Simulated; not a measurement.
# Lu2S4Na2, a composed functional: a self-consistent calculation at fixed positions

Program: an electronic-structure code (development build), plane waves with its own PAW datasets. The cell is strained, with displaced atoms. It was generated, and needn't be a real material.

## Input

Lengths are in Å, energies in eV and positions fractional. Keys for the starting density, mixing and convergence are left out.

```yaml
crystal:
  lattice:
    - [5.887044, 3.456678, -0.066214]
    - [-1.921282, 3.38555, -0.003381]
    - [1.909262, 1.114983, 6.398439]
  atoms:
    - { symbol: Lu, position: [0.005264, 0.009448, 0.990005] }
    - { symbol: Lu, position: [0.49734, 0.531803, 0.014469] }
    - { symbol: S, position: [0.240325, 0.49815, 0.740927] }
    - { symbol: S, position: [0.737212, 0.00479, 0.776165] }
    - { symbol: S, position: [0.234929, 0.981811, 0.234015] }
    - { symbol: S, position: [0.7586, 0.498767, 0.238751] }
    - { symbol: Na, position: [0.016764, 0.491017, 0.477475] }
    - { symbol: Na, position: [0.49341, 0.976441, 0.481147] }
kpoints:
  mp_grid: { grid: [3, 5, 3], shift: [0.0, 0.0, 0.0] }
magnetization:
  spin_polarized: false
scf:
  occupations: { method: methfessel_paxton, width: 0.0248 }
  lower_state_search: "off"
hamiltonian:
  pseudopotentials: { kind: paw }
  xc: { exchange: rpbe, correlation: pbe }
basis:
  ecutwfc: 420
```

## Result

- Free energy: -36103.7526 eV per cell, -4512.9691 eV per atom (its zero depends on the PAW datasets)
- Energy extrapolated to zero smearing: -36103.7526 eV per cell
- Valence electrons: 92
- k-points at the start of the run: 23
- Spin: not polarised

Electrons near each atom are the smooth valence density's integral over a sphere (radii in Å: Lu 1.40, S 1.32, Na 1.40). The spheres may overlap, only waves up to 11 Å⁻¹ are summed, and the values aren't ionic charges.

| Atom | Electrons |
|---|---|
| Lu 1 | 22.84 |
| Lu 2 | 22.81 |
| S 3 | 5.41 |
| S 4 | 5.43 |
| S 5 | 5.50 |
| S 6 | 5.44 |
| Na 7 | 8.37 |
| Na 8 | 8.32 |

Long-wave Fourier components of the smooth valence density, as its integral over the cell times exp(-iG·r), in electrons:

| h k l | d, Å | Re | Im |
|---|---|---|---|
| 1 0 0 | 6.473 | 0.63 | -2.29 |
| 0 0 1 | 6.420 | 30.0 | -2.74 |
| 1 0 1 | 5.517 | 0.06 | 3.36 |
| 1 0 -1 | 3.971 | 0.13 | -1.34 |
| 0 1 0 | 3.892 | 0.27 | 3.65 |
| 1 1 0 | 3.357 | 22.4 | -5.93 |
| 2 0 1 | 3.349 | 22.3 | -2.09 |
| 0 1 -1 | 3.331 | 0.29 | -0.98 |
| 1 0 2 | 3.326 | -1.69 | 3.94 |
| 0 1 1 | 3.326 | 2.18 | 4.80 |
| 1 -1 0 | 3.315 | 21.2 | 6.19 |
| 2 0 0 | 3.237 | 37.1 | -2.60 |
| 0 0 2 | 3.210 | 36.7 | 2.13 |
| 1 1 1 | 3.197 | 36.3 | -3.71 |

This state isn't known to be the ground state.
